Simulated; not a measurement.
# La4Ir4Si4, PBE: a self-consistent calculation at fixed positions

Program: an electronic-structure code (development build), plane waves with its own PAW datasets. The cell is strained, with displaced atoms. It was generated, and needn't be a real material.

## Input

Lengths are in Å, energies in eV and positions fractional. Keys for the starting density, mixing and convergence are left out.

```yaml
crystal:
  lattice:
    - [6.397892, 0.022089, -0.003861]
    - [0.022089, 6.445228, -0.22029]
    - [-0.003861, -0.22029, 6.391337]
  atoms:
    - { symbol: La, position: [0.080394, 0.15753, 0.107881] }
    - { symbol: La, position: [0.365199, 0.91468, 0.657198] }
    - { symbol: La, position: [0.620604, 0.359744, 0.863637] }
    - { symbol: La, position: [0.852042, 0.591281, 0.361627] }
    - { symbol: Ir, position: [0.443904, 0.431408, 0.443275] }
    - { symbol: Ir, position: [0.098049, 0.58789, 0.928619] }
    - { symbol: Ir, position: [0.954379, 0.083108, 0.605523] }
    - { symbol: Ir, position: [0.546622, 0.937883, 0.068403] }
    - { symbol: Si, position: [0.83374, 0.85223, 0.880792] }
    - { symbol: Si, position: [0.645627, 0.183675, 0.329623] }
    - { symbol: Si, position: [0.33305, 0.635046, 0.147802] }
    - { symbol: Si, position: [0.182695, 0.327477, 0.672891] }
kpoints:
  mp_grid: { grid: [3, 3, 3], shift: [0.0, 0.0, 0.5] }
magnetization:
  spin_polarized: false
scf:
  occupations: { method: fermi_dirac }
  lower_state_search: "off"
hamiltonian:
  pseudopotentials: { kind: paw }
  xc: pbe
basis:
  ecutwfc: 420
```

## Result

- Free energy: -75293.3389 eV per cell, -6274.4449 eV per atom (its zero depends on the PAW datasets)
- Energy extrapolated to zero smearing: -75293.2461 eV per cell
- Valence electrons: 128
- k-points at the start of the run: 14
- Spin: not polarised

Electrons near each atom are the smooth valence density's integral over a sphere (radii in Å: La 1.40, Ir 1.40, Si 1.40). The spheres may overlap, only waves up to 11 Å⁻¹ are summed, and the values aren't ionic charges.

| Atom | Electrons |
|---|---|
| La 1 | 8.27 |
| La 2 | 8.31 |
| La 3 | 8.27 |
| La 4 | 8.23 |
| Ir 5 | 16.33 |
| Ir 6 | 16.38 |
| Ir 7 | 16.15 |
| Ir 8 | 16.25 |
| Si 9 | 3.81 |
| Si 10 | 4.04 |
| Si 11 | 4.11 |
| Si 12 | 4.19 |

Long-wave Fourier components of the smooth valence density, as its integral over the cell times exp(-iG·r), in electrons:

| h k l | d, Å | Re | Im |
|---|---|---|---|
| 0 1 0 | 6.434 | -0.46 | -5.74 |
| 1 0 0 | 6.398 | -1.70 | -3.51 |
| 0 0 1 | 6.380 | 4.52 | 5.67 |
| 0 1 -1 | 4.694 | 2.34 | 8.48 |
| 1 1 0 | 4.552 | 3.76 | 7.20 |
| 1 -1 0 | 4.521 | -1.76 | 9.29 |
| 1 0 -1 | 4.520 | -2.86 | -13.9 |
| 1 0 1 | 4.516 | 5.92 | 9.98 |
| 0 1 1 | 4.383 | 5.46 | 18.8 |
| 1 1 -1 | 3.795 | -22.7 | -5.60 |
| 1 -1 1 | 3.775 | -29.5 | 1.78 |
| 1 1 1 | 3.622 | -24.2 | 13.8 |
| 1 -1 -1 | 3.609 | -28.2 | 8.54 |
| 0 2 0 | 3.217 | 23.9 | -2.92 |

This state isn't known to be the ground state.
